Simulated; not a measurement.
# ScS, CAM-B3LYP: a self-consistent calculation at fixed positions

Program: an electronic-structure code (development build), plane waves with its own PAW datasets. The cell is a known structure type with other elements put in, at an estimated volume. It was generated, and needn't be a real material.

## Input

Lengths are in Å, energies in eV and positions fractional. Keys for the starting density, mixing and convergence are left out.

```yaml
crystal:
  lattice:
    - [0.0, 2.797013, 2.797013]
    - [2.797013, 0.0, 2.797013]
    - [2.797013, 2.797013, 0.0]
  atoms:
    - { symbol: Sc, position: [0.5, 0.5, 0.5] }
    - { symbol: S, position: [0.0, 0.0, 0.0] }
kpoints:
  mp_grid: { grid: [3, 3, 3], shift: [0, 0, 0] }
magnetization:
  spin_polarized: false
scf:
  occupations: { method: fermi_dirac }
hamiltonian:
  pseudopotentials: { kind: paw }
  xc: cam_b3lyp
basis:
  ecutwfc: 420
```

## Result

The hybrid ran on the mesh above. Its free energy and density were then corrected to a 6×6×6 mesh, by adding the change that a BLYP run showed between the two meshes.

- Free energy: -3051.6496 eV per cell, -1525.8248 eV per atom (its zero depends on the PAW datasets)
- Valence electrons: 17
- k-points at the start of the run: 4
- Spin: not polarised

Electrons near each atom are the smooth valence density's integral over a sphere (radii in Å: Sc 1.40, S 1.32). The spheres may overlap, only waves up to 11 Å⁻¹ are summed, and the values aren't ionic charges.

| Atom | Electrons |
|---|---|
| Sc 1 | 9.31 |
| S 2 | 5.41 |

Long-wave Fourier components of the smooth valence density, as its integral over the cell times exp(-iG·r), in electrons:

| h k l | d, Å | Re | Im |
|---|---|---|---|
| 0 0 1 | 3.230 | -3.60 | 0.00 |
| 0 1 0 | 3.230 | -3.60 | 0.00 |
| 1 0 0 | 3.230 | -3.60 | 0.00 |
| 1 1 1 | 3.230 | -3.60 | 0.00 |
| 0 1 1 | 2.797 | 8.21 | 0.00 |
| 1 0 1 | 2.797 | 8.21 | 0.00 |
| 1 1 0 | 2.797 | 8.21 | 0.00 |
| 0 1 -1 | 1.978 | 4.75 | 0.00 |
| 1 0 -1 | 1.978 | 4.75 | 0.00 |
| 1 1 2 | 1.978 | 4.75 | 0.00 |
| 1 2 1 | 1.978 | 4.75 | 0.00 |
| 1 -1 0 | 1.978 | 4.75 | 0.00 |
| 2 1 1 | 1.978 | 4.75 | 0.00 |
| 1 1 -1 | 1.687 | -2.92 | 0.00 |

A later search on this cell and these settings reached a state 75 meV per atom lower, so the state above isn't the ground state.
